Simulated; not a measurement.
# Tm2Pt4, PBE: a self-consistent calculation at fixed positions

Program: an electronic-structure code (development build), plane waves with its own PAW datasets. The cell is a known structure type with other elements put in, at an estimated volume. It was generated, and needn't be a real material.

## Input

Lengths are in Å, energies in eV and positions fractional. Keys for the starting density, mixing and convergence are left out.

```yaml
crystal:
  lattice:
    - [0.0, 3.829678, 3.829678]
    - [3.829678, 0.0, 3.829678]
    - [3.829678, 3.829678, 0.0]
  atoms:
    - { symbol: Tm, position: [0.0, 0.0, 0.0] }
    - { symbol: Tm, position: [0.25, 0.25, 0.25] }
    - { symbol: Pt, position: [0.625, 0.625, 0.625] }
    - { symbol: Pt, position: [0.125, 0.625, 0.625] }
    - { symbol: Pt, position: [0.625, 0.625, 0.125] }
    - { symbol: Pt, position: [0.625, 0.125, 0.625] }
kpoints:
  mp_grid: { grid: [4, 4, 4], shift: [0.0, 0.0, 0.0] }
magnetization:
  spin_polarized: false
scf:
  occupations: { method: cold, width: 0.0867 }
  lower_state_search: "off"
hamiltonian:
  pseudopotentials: { kind: paw }
  xc: pbe
basis:
  ecutwfc: 420
```

## Result

- Free energy: -75920.5011 eV per cell, -12653.4169 eV per atom (its zero depends on the PAW datasets)
- Energy extrapolated to zero smearing: -75920.5345 eV per cell
- Valence electrons: 118
- k-points at the start of the run: 8
- Spin: not polarised

Electrons near each atom are the smooth valence density's integral over a sphere (radii in Å: Tm 1.40, Pt 1.40). The spheres may overlap, only waves up to 11 Å⁻¹ are summed, and the values aren't ionic charges.

| Atom | Electrons |
|---|---|
| Tm 1 | 20.95 |
| Tm 2 | 20.95 |
| Pt 3 | 17.10 |
| Pt 4 | 17.10 |
| Pt 5 | 17.10 |
| Pt 6 | 17.10 |

Long-wave Fourier components of the smooth valence density, as its integral over the cell times exp(-iG·r), in electrons:

| h k l | d, Å | Re | Im |
|---|---|---|---|
| 0 0 1 | 4.422 | -1.17 | 1.17 |
| 0 1 0 | 4.422 | -1.17 | 1.17 |
| 1 0 0 | 4.422 | -1.17 | 1.17 |
| 1 1 1 | 4.422 | -1.17 | -1.17 |
| 0 1 -1 | 2.708 | 29.5 | 0.00 |
| 1 0 -1 | 2.708 | 29.5 | 0.00 |
| 1 1 2 | 2.708 | 29.5 | 0.00 |
| 1 2 1 | 2.708 | 29.5 | 0.00 |
| 1 -1 0 | 2.708 | 29.5 | 0.00 |
| 2 1 1 | 2.708 | 29.5 | 0.00 |
| 0 1 2 | 2.309 | 24.6 | 24.6 |
| 0 2 1 | 2.309 | 24.6 | 24.6 |
| 1 0 2 | 2.309 | 24.6 | 24.6 |
| 1 1 -1 | 2.309 | 24.6 | -24.6 |

This state isn't known to be the ground state.
